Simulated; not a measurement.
# CaZrO3, BLYP: a self-consistent calculation at fixed positions

Program: an electronic-structure code (development build), plane waves with its own PAW datasets. The cell is strained, with displaced atoms. It was generated, and needn't be a real material.

## Input

Lengths are in Å, energies in eV and positions fractional. Keys for the starting density, mixing and convergence are left out.

```yaml
crystal:
  lattice:
    - [4.026136, -0.020391, -0.050606]
    - [-0.020391, 4.142724, -0.017813]
    - [-0.050606, -0.017813, 4.16797]
  atoms:
    - { symbol: Ca, position: [0.01207, 0.001355, 0.997646] }
    - { symbol: Zr, position: [0.515619, 0.494947, 0.500751] }
    - { symbol: O, position: [0.507666, 0.489596, 0.006557] }
    - { symbol: O, position: [0.983738, 0.486578, 0.494535] }
    - { symbol: O, position: [0.516004, 0.986398, 0.51271] }
kpoints:
  mp_grid: { grid: [5, 4, 4], shift: [0.0, 0.0, 0.0] }
magnetization:
  spin_polarized: false
scf:
  occupations: { method: fermi_dirac }
  lower_state_search: "off"
hamiltonian:
  pseudopotentials: { kind: paw }
  xc: blyp
basis:
  ecutwfc: 420
```

## Result

- Free energy: -7735.8876 eV per cell, -1547.1775 eV per atom (its zero depends on the PAW datasets)
- Energy extrapolated to zero smearing: -7735.8876 eV per cell
- Valence electrons: 40
- k-points at the start of the run: 42
- Spin: not polarised

Electrons near each atom are the smooth valence density's integral over a sphere (radii in Å: Ca 1.40, Zr 1.40, O 0.95). The spheres may overlap, only waves up to 11 Å⁻¹ are summed, and the values aren't ionic charges.

| Atom | Electrons |
|---|---|
| Ca 1 | 8.25 |
| Zr 2 | 10.77 |
| O 3 | 5.74 |
| O 4 | 5.81 |
| O 5 | 5.75 |

Long-wave Fourier components of the smooth valence density, as the integral over the cell of the density times exp(-iG·r), in electrons:

| h k l | d, Å | Re | Im |
|---|---|---|---|
| 0 0 1 | 4.167 | -6.26 | 0.17 |
| 0 1 0 | 4.142 | -6.24 | -0.66 |
| 1 0 0 | 4.025 | -6.15 | 1.57 |
| 0 1 -1 | 2.951 | 6.81 | -0.94 |
| 1 0 -1 | 2.932 | 6.64 | -1.41 |
| 0 1 1 | 2.925 | 6.64 | 0.59 |
| 1 -1 0 | 2.901 | 6.58 | -0.85 |
| 1 1 0 | 2.872 | 6.56 | -1.52 |
| 1 0 1 | 2.860 | 6.43 | -1.92 |
| 1 -1 -1 | 2.394 | 11.5 | -0.55 |
| 1 1 -1 | 2.392 | 11.4 | 0.88 |
| 1 -1 1 | 2.368 | 11.3 | -1.02 |
| 1 1 1 | 2.339 | 11.2 | 0.38 |
| 0 0 2 | 2.083 | 17.0 | -0.49 |

This state isn't known to be the ground state.
